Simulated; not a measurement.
# Zn2W2O8, PBE: a self-consistent calculation at fixed positions

Program: an electronic-structure code (development build), plane waves with its own PAW datasets. The cell is strained, with displaced atoms. It was generated, and needn't be a real material.

## Input

Lengths are in Å, energies in eV and positions fractional. Keys for the starting density, mixing and convergence are left out.

```yaml
crystal:
  lattice:
    - [4.71936217, -0.02150022, -0.00310122]
    - [-0.0262065, 5.6977428, 0.04193367]
    - [-0.05795004, 0.03636495, 4.8718785]
  atoms:
    - { symbol: Zn, position: [0.50048019, 0.69233827, 0.25611347] }
    - { symbol: Zn, position: [0.51558903, 0.31389195, 0.75714611] }
    - { symbol: W, position: [0.00032935, 0.17611839, 0.24636426], spin: 1.0 }
    - { symbol: W, position: [0.00266324, 0.82994486, 0.75620102], spin: 1.0 }
    - { symbol: O, position: [0.24385089, 0.3586855, 0.38140323] }
    - { symbol: O, position: [0.76354652, 0.35827999, 0.10326103] }
    - { symbol: O, position: [0.75249802, 0.64272445, 0.61915158] }
    - { symbol: O, position: [0.23925761, 0.64134227, 0.88420054] }
    - { symbol: O, position: [0.19171962, 0.89031611, 0.47217897] }
    - { symbol: O, position: [0.80447324, 0.89476438, 0.00881002] }
    - { symbol: O, position: [0.78869081, 0.10740534, 0.52637862] }
    - { symbol: O, position: [0.19400583, 0.10369982, 0.9816871] }
kpoints:
  mp_grid: { grid: [4, 3, 4], shift: [0.5, 0.0, 0.5] }
magnetization:
  spin_polarized: true
scf:
  occupations: { method: fermi_dirac }
hamiltonian:
  pseudopotentials: { kind: paw }
  xc: pbe
basis:
  ecutwfc: 420
```

## Result

- Free energy: -31942.9179 eV per cell, -2661.9098 eV per atom (its zero depends on the PAW datasets)
- Energy extrapolated to zero smearing: -31942.9179 eV per cell
- Valence electrons: 100
- k-points at the start of the run: 24
- Spin: collinear, with every site's spin moment under 0.01 μB

Electrons near each atom are the smooth valence density's integral over a sphere (radii in Å: Zn 1.40, W 1.40, O 0.95). The spheres may overlap, only waves up to 11 Å⁻¹ are summed, and the values aren't ionic charges.

| Atom | Electrons |
|---|---|
| Zn 1 | 11.02 |
| Zn 2 | 11.12 |
| W 3 | 15.62 |
| W 4 | 15.92 |
| O 5 | 5.90 |
| O 6 | 5.94 |
| O 7 | 5.87 |
| O 8 | 5.93 |
| O 9 | 6.02 |
| O 10 | 6.14 |
| O 11 | 5.95 |
| O 12 | 6.08 |

Long-wave Fourier components of the smooth valence density, as its integral over the cell times exp(-iG·r), in electrons:

| h k l | d, Å | Re | Im |
|---|---|---|---|
| 0 1 0 | 5.697 | 5.99 | 0.10 |
| 0 0 1 | 4.871 | 1.16 | 0.64 |
| 1 0 0 | 4.719 | 8.50 | 1.05 |
| 0 1 1 | 3.730 | -6.96 | -0.83 |
| 0 1 -1 | 3.676 | 7.20 | -0.78 |
| 1 -1 0 | 3.650 | 17.9 | -0.12 |
| 1 1 0 | 3.618 | 20.1 | -0.32 |
| 1 0 -1 | 3.411 | 3.24 | 0.19 |
| 1 0 1 | 3.369 | -0.74 | 0.04 |
| 1 -1 -1 | 2.948 | -27.5 | -0.40 |
| 1 1 -1 | 2.905 | 27.8 | -1.42 |
| 1 1 1 | 2.904 | -27.0 | 1.55 |
| 1 -1 1 | 2.895 | 27.8 | -1.03 |
| 0 2 0 | 2.849 | -19.2 | 0.81 |

This state isn't known to be the ground state.
